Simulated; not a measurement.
# Sb5P3, HSE06: a self-consistent calculation at fixed positions

Program: an electronic-structure code (development build), plane waves with its own PAW datasets. The cell is a known structure type with other elements put in, at an estimated volume. It was generated, and needn't be a real material.

## Input

Lengths are in Å, energies in eV and positions fractional. Keys for the starting density, mixing and convergence are left out.

```yaml
crystal:
  lattice:
    - [0.0, 3.432618, 0.0]
    - [0.0, 0.0, 5.780274]
    - [8.454453, 1.716309, -2.890137]
  atoms:
    - { symbol: Sb, position: [0.1047, 0.9721, 0.7906] }
    - { symbol: Sb, position: [0.8953, 0.1815, 0.2094] }
    - { symbol: Sb, position: [0.5, 0.515, 0.0] }
    - { symbol: P, position: [0.6809, 0.7771, 0.6382] }
    - { symbol: P, position: [0.3191, 0.1389, 0.3618] }
    - { symbol: P, position: [0.0, 0.311, 0.0] }
    - { symbol: Sb, position: [0.7735, 0.9455, 0.453] }
    - { symbol: Sb, position: [0.2265, 0.4925, 0.547] }
kpoints:
  mp_grid: { grid: [3, 2, 1], shift: [0, 0, 0] }
magnetization:
  spin_polarized: false
scf:
  occupations: { method: fermi_dirac, width: 0.0742 }
hamiltonian:
  pseudopotentials: { kind: paw }
  xc: hse06
basis:
  ecutwfc: 420
```

## Result

The hybrid ran on the mesh above. Its free energy and density were then corrected to a 5×4×2 mesh, by adding the change that a PBE run showed between the two meshes.

- Free energy: -34693.8247 eV per cell, -4336.7281 eV per atom (its zero depends on the PAW datasets)
- Valence electrons: 90
- k-points at the start of the run: 4
- Spin: not polarised

Electrons near each atom are the smooth valence density's integral over a sphere (radii in Å: Sb 1.40, P 1.39). The spheres may overlap, only waves up to 11 Å⁻¹ are summed, and the values aren't ionic charges.

| Atom | Electrons |
|---|---|
| Sb 1 | 13.77 |
| Sb 2 | 13.78 |
| Sb 3 | 13.80 |
| P 4 | 5.83 |
| P 5 | 5.83 |
| P 6 | 6.05 |
| Sb 7 | 13.71 |
| Sb 8 | 13.71 |

Long-wave Fourier components of the smooth valence density, as its integral over the cell times exp(-iG·r), in electrons:

| h k l | d, Å | Re | Im |
|---|---|---|---|
| 0 0 1 | 8.454 | -6.93 | 0.00 |
| 0 1 0 | 5.470 | 5.88 | -6.85 |
| 0 1 -1 | 5.470 | 5.88 | -6.84 |
| 0 0 2 | 4.227 | 12.1 | -0.01 |
| 0 1 1 | 4.035 | -22.8 | -8.11 |
| 0 1 -2 | 4.035 | -22.8 | -8.11 |
| 1 0 0 | 3.364 | 8.92 | 0.00 |
| 1 0 1 | 3.364 | 8.91 | 0.00 |
| 1 1 0 | 2.951 | 16.9 | 5.69 |
| 1 -1 1 | 2.951 | 16.9 | -5.68 |
| 1 0 2 | 2.932 | -18.1 | 0.00 |
| 1 0 -1 | 2.932 | -18.1 | 0.00 |
| 0 1 2 | 2.919 | -23.9 | 19.3 |
| 0 1 -3 | 2.919 | -23.9 | 19.3 |

This state isn't known to be the ground state.
